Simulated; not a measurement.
# Ni4As4, BLYP +U with spin-orbit coupling: a self-consistent calculation at fixed positions

Program: an electronic-structure code (development build), plane waves with its own PAW datasets. The cell is a known structure type with other elements put in, then strained and with its atoms displaced. It was generated, and needn't be a real material.

## Input

Lengths are in Å, energies in eV and positions fractional. Keys for the starting density, mixing and convergence are left out.

```yaml
crystal:
  lattice:
    - [5.284618, -0.087965, -0.098477]
    - [-0.056889, 3.640616, 0.057759]
    - [-0.104288, 0.094581, 5.993464]
  atoms:
    - { symbol: Ni, position: [0.99959, 0.240118, 0.200643], spin: 2, spin_axis: [-0.0174, 0.01578, 0.99972] }
    - { symbol: Ni, position: [0.492677, 0.730408, 0.702515], spin: 2, spin_axis: [-0.0174, 0.01578, 0.99972] }
    - { symbol: Ni, position: [0.496141, 0.238289, 0.312954], spin: 2, spin_axis: [-0.0174, 0.01578, 0.99972] }
    - { symbol: Ni, position: [0.996327, 0.746887, 0.796964], spin: 2, spin_axis: [-0.0174, 0.01578, 0.99972] }
    - { symbol: As, position: [0.201691, 0.26732, 0.59319] }
    - { symbol: As, position: [0.298981, 0.738175, 0.088188] }
    - { symbol: As, position: [0.692867, 0.237648, 0.912168] }
    - { symbol: As, position: [0.799874, 0.762827, 0.402273] }
kpoints:
  mp_grid: { grid: [4, 5, 3], shift: [0.0, 0.0, 0.5] }
magnetization:
  noncollinear: true
  spin_orbit: true
scf:
  occupations: { method: fermi_dirac, width: 0.1131 }
hamiltonian:
  pseudopotentials: { kind: paw_fr }
  xc: blyp
  hubbard:
    projectors: all-electron-ortho-atomic
    sites: [{ species: Ni, l: d, u_eff: 2.1 }]
basis:
  ecutwfc: 420
```

## Result

- Free energy: -42858.7964 eV per cell, -5357.3495 eV per atom (its zero depends on the PAW datasets)
- Energy extrapolated to zero smearing: -42858.7157 eV per cell
- Valence electrons: 132
- k-points at the start of the run: 60
- Spin: spinor wavefunctions, with every site's spin moment under 0.01 μB

Electrons near each atom are the smooth valence density's integral over a sphere (radii in Å: Ni 1.38, As 1.40). The spheres may overlap, only waves up to 11 Å⁻¹ are summed, and the values aren't ionic charges.

| Atom | Electrons |
|---|---|
| Ni 1 | 17.96 |
| Ni 2 | 17.96 |
| Ni 3 | 17.91 |
| Ni 4 | 17.92 |
| As 5 | 14.26 |
| As 6 | 14.23 |
| As 7 | 14.22 |
| As 8 | 14.22 |

Eigenvalues of the Hubbard occupation matrices (spin and orbital together):

- Ni 1 3d: 0.81 0.81 0.83 0.83 0.93 0.93 0.94 0.94 0.96 0.96
- Ni 2 3d: 0.81 0.81 0.83 0.83 0.93 0.93 0.94 0.94 0.96 0.96
- Ni 3 3d: 0.81 0.81 0.83 0.83 0.93 0.93 0.94 0.94 0.96 0.96
- Ni 4 3d: 0.81 0.81 0.82 0.82 0.93 0.93 0.94 0.94 0.96 0.96

Long-wave Fourier components of the smooth valence density, as the integral over the cell of the density times exp(-iG·r), in electrons:

| h k l | d, Å | Re | Im |
|---|---|---|---|
| 0 0 1 | 5.988 | -0.71 | 0.29 |
| 1 0 0 | 5.280 | -0.58 | -0.98 |
| 1 0 -1 | 4.032 | 6.08 | 1.39 |
| 1 0 1 | 3.893 | 8.07 | -0.34 |
| 0 1 0 | 3.638 | -0.38 | -0.02 |
| 0 1 1 | 3.152 | -29.8 | -2.73 |
| 0 1 -1 | 3.067 | 30.7 | 5.15 |
| 1 -1 0 | 3.041 | 1.27 | 2.63 |
| 0 0 2 | 2.994 | -27.1 | 1.89 |
| 1 1 0 | 2.953 | 1.03 | 3.93 |
| 1 -1 -1 | 2.763 | -30.2 | 0.57 |
| 1 -1 1 | 2.662 | -28.7 | 0.97 |
| 1 1 1 | 2.654 | 28.4 | 0.20 |
| 1 0 -2 | 2.645 | 29.9 | 2.43 |

This state isn't known to be the ground state.
